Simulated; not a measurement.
# PbTiO3, a composed functional: a self-consistent calculation at fixed positions

Program: an electronic-structure code (development build), plane waves with its own PAW datasets. The cell matches entry 1011028 of the Crystallography Open Database, at 1.032 times its volume per atom.

## Input

Lengths are in Å, energies in eV and positions fractional. Keys for the starting density, mixing and convergence are left out.

```yaml
crystal:
  lattice:
    - [4.0421214, 0.0, 0.0]
    - [0.0, 4.2553433, 0.0]
    - [0.0, 0.0, 3.9158051]
  atoms:
    - { symbol: Pb, position: [0.0, 0.0, 0.0] }
    - { symbol: Ti, position: [0.5, 0.5, 0.5] }
    - { symbol: O, position: [0.5, 0.5, 0.0] }
    - { symbol: O, position: [0.5, 0.0, 0.5] }
    - { symbol: O, position: [0.0, 0.5, 0.5] }
kpoints:
  mp_grid: { grid: [5, 4, 5], shift: [0.0, 0.5, 0.5] }
magnetization:
  spin_polarized: false
scf:
  occupations: { method: fermi_dirac, width: 0.1102 }
  lower_state_search: "off"
hamiltonian:
  pseudopotentials: { kind: paw }
  xc: { exchange: r2scan, correlation: pbesol }
basis:
  ecutwfc: 500
```

## Result

- Free energy: -16157.6604 eV per cell, -3231.5321 eV per atom (its zero depends on the PAW datasets)
- Energy extrapolated to zero smearing: -16157.6603 eV per cell
- Valence electrons: 44
- k-points at the start of the run: 18
- Spin: not polarised

Electrons near each atom are the smooth valence density's integral over a sphere (radii in Å: Pb 1.40, Ti 1.40, O 0.95). The spheres may overlap, only waves up to 11 Å⁻¹ are summed, and the values aren't ionic charges.

| Atom | Electrons |
|---|---|
| Pb 1 | 11.69 |
| Ti 2 | 11.37 |
| O 3 | 5.73 |
| O 4 | 5.65 |
| O 5 | 5.69 |

Long-wave Fourier components of the smooth valence density, as the integral over the cell of the density times exp(-iG·r), in electrons:

| h k l | d, Å | Re | Im |
|---|---|---|---|
| 0 1 0 | 4.255 | -4.36 | 0.00 |
| 1 0 0 | 4.042 | -4.35 | 0.00 |
| 0 0 1 | 3.916 | -4.34 | 0.00 |
| 1 1 0 | 2.931 | 9.73 | 0.00 |
| 1 -1 0 | 2.931 | 9.73 | 0.00 |
| 0 1 1 | 2.881 | 9.57 | 0.00 |
| 0 1 -1 | 2.881 | 9.57 | 0.00 |
| 1 0 1 | 2.812 | 9.32 | 0.00 |
| 1 0 -1 | 2.812 | 9.32 | 0.00 |
| 1 1 1 | 2.346 | 11.0 | 0.00 |
| 1 1 -1 | 2.346 | 11.0 | 0.00 |
| 1 -1 1 | 2.346 | 11.0 | 0.00 |
| 1 -1 -1 | 2.346 | 11.0 | 0.00 |
| 0 2 0 | 2.128 | 19.9 | 0.00 |

This state isn't known to be the ground state.
